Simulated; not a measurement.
# Cs4F8O2Te2, PBE: a self-consistent calculation at fixed positions

Program: an electronic-structure code (development build), plane waves with its own PAW datasets. The cell is strained, with displaced atoms. It was generated, and needn't be a real material.

## Input

Lengths are in Å, energies in eV and positions fractional. Keys for the starting density, mixing and convergence are left out.

```yaml
crystal:
  lattice:
    - [6.783611, -0.005197, 0.091575]
    - [3.397488, -7.413095, 0.006884]
    - [-0.098084, -0.03811, -7.114174]
  atoms:
    - { symbol: Cs, position: [0.566296, 0.857444, 0.749272] }
    - { symbol: Cs, position: [0.444403, 0.122991, 0.240877] }
    - { symbol: F, position: [0.133636, 0.208131, 0.951315] }
    - { symbol: F, position: [0.877338, 0.791535, 0.433875] }
    - { symbol: F, position: [0.336138, 0.787512, 0.056667] }
    - { symbol: F, position: [0.681344, 0.21043, 0.547824] }
    - { symbol: F, position: [0.869628, 0.795734, 0.043263] }
    - { symbol: F, position: [0.103525, 0.214242, 0.55719] }
    - { symbol: F, position: [0.675571, 0.208839, 0.949137] }
    - { symbol: F, position: [0.331831, 0.802919, 0.451239] }
    - { symbol: Cs, position: [0.250336, 0.513667, 0.745175] }
    - { symbol: Cs, position: [0.755837, 0.479036, 0.254519] }
    - { symbol: O, position: [0.77674, 0.445938, 0.757395] }
    - { symbol: O, position: [0.225285, 0.541782, 0.259298] }
    - { symbol: Te, position: [0.902816, 0.208094, 0.75242] }
    - { symbol: Te, position: [0.102246, 0.789824, 0.25857] }
kpoints:
  mp_grid: { grid: [3, 3, 3], shift: [0.5, 0.5, 0.5] }
magnetization:
  spin_polarized: false
scf:
  occupations: { method: methfessel_paxton, width: 0.0145 }
  lower_state_search: "off"
hamiltonian:
  pseudopotentials: { kind: paw }
  xc: pbe
basis:
  ecutwfc: 420
```

## Result

- Free energy: -44253.9280 eV per cell, -2765.8705 eV per atom (its zero depends on the PAW datasets)
- Energy extrapolated to zero smearing: -44253.9280 eV per cell
- Valence electrons: 136
- k-points at the start of the run: 14
- Spin: not polarised

Electrons near each atom are the smooth valence density's integral over a sphere (radii in Å: Cs 1.40, F 0.96, O 0.95, Te 1.40). The spheres may overlap, only waves up to 11 Å⁻¹ are summed, and the values aren't ionic charges.

| Atom | Electrons |
|---|---|
| Cs 1 | 6.71 |
| Cs 2 | 6.70 |
| F 3 | 6.71 |
| F 4 | 6.72 |
| F 5 | 6.68 |
| F 6 | 6.71 |
| F 7 | 6.68 |
| F 8 | 6.73 |
| F 9 | 6.70 |
| F 10 | 6.70 |
| Cs 11 | 6.69 |
| Cs 12 | 6.69 |
| O 13 | 5.76 |
| O 14 | 5.67 |
| Te 15 | 14.73 |
| Te 16 | 14.43 |

Long-wave Fourier components of the smooth valence density, as its integral over the cell times exp(-iG·r), in electrons:

| h k l | d, Å | Re | Im |
|---|---|---|---|
| 0 1 0 | 7.410 | 5.52 | -0.36 |
| 0 0 1 | 7.112 | -0.24 | -0.36 |
| 1 1 0 | 6.171 | 18.0 | -1.65 |
| 1 0 0 | 6.163 | 18.1 | 1.10 |
| 0 1 1 | 5.159 | 34.5 | -1.48 |
| 0 1 -1 | 5.104 | -33.4 | -0.31 |
| 1 0 -1 | 4.726 | 17.9 | -0.19 |
| 1 1 -1 | 4.709 | -23.7 | -0.44 |
| 1 1 1 | 4.614 | 20.2 | 0.74 |
| 1 0 1 | 4.591 | -20.9 | 1.21 |
| 1 2 0 | 3.996 | -20.9 | -1.94 |
| 1 -1 0 | 3.990 | -20.0 | 2.12 |
| 0 2 0 | 3.705 | -43.9 | 1.92 |
| 0 0 2 | 3.556 | -9.21 | 2.51 |

This state isn't known to be the ground state.
